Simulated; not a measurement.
# OLi2, B3LYP: a self-consistent calculation at fixed positions

Program: an electronic-structure code (development build), plane waves with its own PAW datasets. The cell is strained, with displaced atoms. It was generated, and needn't be a real material.

## Input

Lengths are in Å, energies in eV and positions fractional. Keys for the starting density, mixing and convergence are left out.

```yaml
crystal:
  lattice:
    - [0.001806, 2.301414, 2.297463]
    - [2.300152, 0.001808, 2.297461]
    - [2.298993, 2.300253, 0.002967]
  atoms:
    - { symbol: O, position: [0.995568, 0.99423, 0.009685] }
    - { symbol: Li, position: [0.235879, 0.263013, 0.273376] }
    - { symbol: Li, position: [0.742646, 0.774033, 0.78698] }
kpoints:
  mp_grid: { grid: [4, 4, 4], shift: [0, 0, 0] }
magnetization:
  spin_polarized: false
scf:
  occupations: { method: cold, width: 0.0456 }
hamiltonian:
  pseudopotentials: { kind: paw }
  xc: b3lyp
basis:
  ecutwfc: 420
```

## Result

The hybrid ran on the mesh above. Its free energy and density were then corrected to a 7×7×7 mesh, by adding the change that a BLYP run showed between the two meshes.

- Free energy: -983.6451 eV per cell, -327.8817 eV per atom (its zero depends on the PAW datasets)
- Valence electrons: 12
- k-points at the start of the run: 36
- Spin: not polarised

Electrons near each atom are the smooth valence density's integral over a sphere (radii in Å: O 0.95, Li 1.40). The spheres may overlap, only waves up to 11 Å⁻¹ are summed, and the values aren't ionic charges.

| Atom | Electrons |
|---|---|
| O 1 | 5.76 |
| Li 2 | 3.79 |
| Li 3 | 3.85 |

Long-wave Fourier components of the smooth valence density, as its integral over the cell times exp(-iG·r), in electrons:

| h k l | d, Å | Re | Im |
|---|---|---|---|
| 1 1 1 | 2.656 | 3.93 | 0.11 |
| 1 0 0 | 2.654 | 4.34 | 0.12 |
| 0 1 0 | 2.654 | 4.38 | 0.15 |
| 0 0 1 | 2.652 | 4.40 | -0.28 |
| 1 0 1 | 2.300 | 0.39 | 0.28 |
| 0 1 1 | 2.299 | 0.52 | 0.90 |
| 1 1 0 | 2.296 | 0.35 | 0.40 |
| 1 1 2 | 1.626 | 4.45 | -1.19 |
| 2 1 1 | 1.626 | 4.65 | -0.37 |
| 1 -1 0 | 1.626 | 4.67 | 0.46 |
| 1 2 1 | 1.625 | 4.52 | -0.81 |
| 0 1 -1 | 1.624 | 4.69 | 0.40 |
| 1 0 -1 | 1.623 | 4.62 | 0.85 |
| 2 1 2 | 1.387 | 1.77 | -0.16 |

This state isn't known to be the ground state.
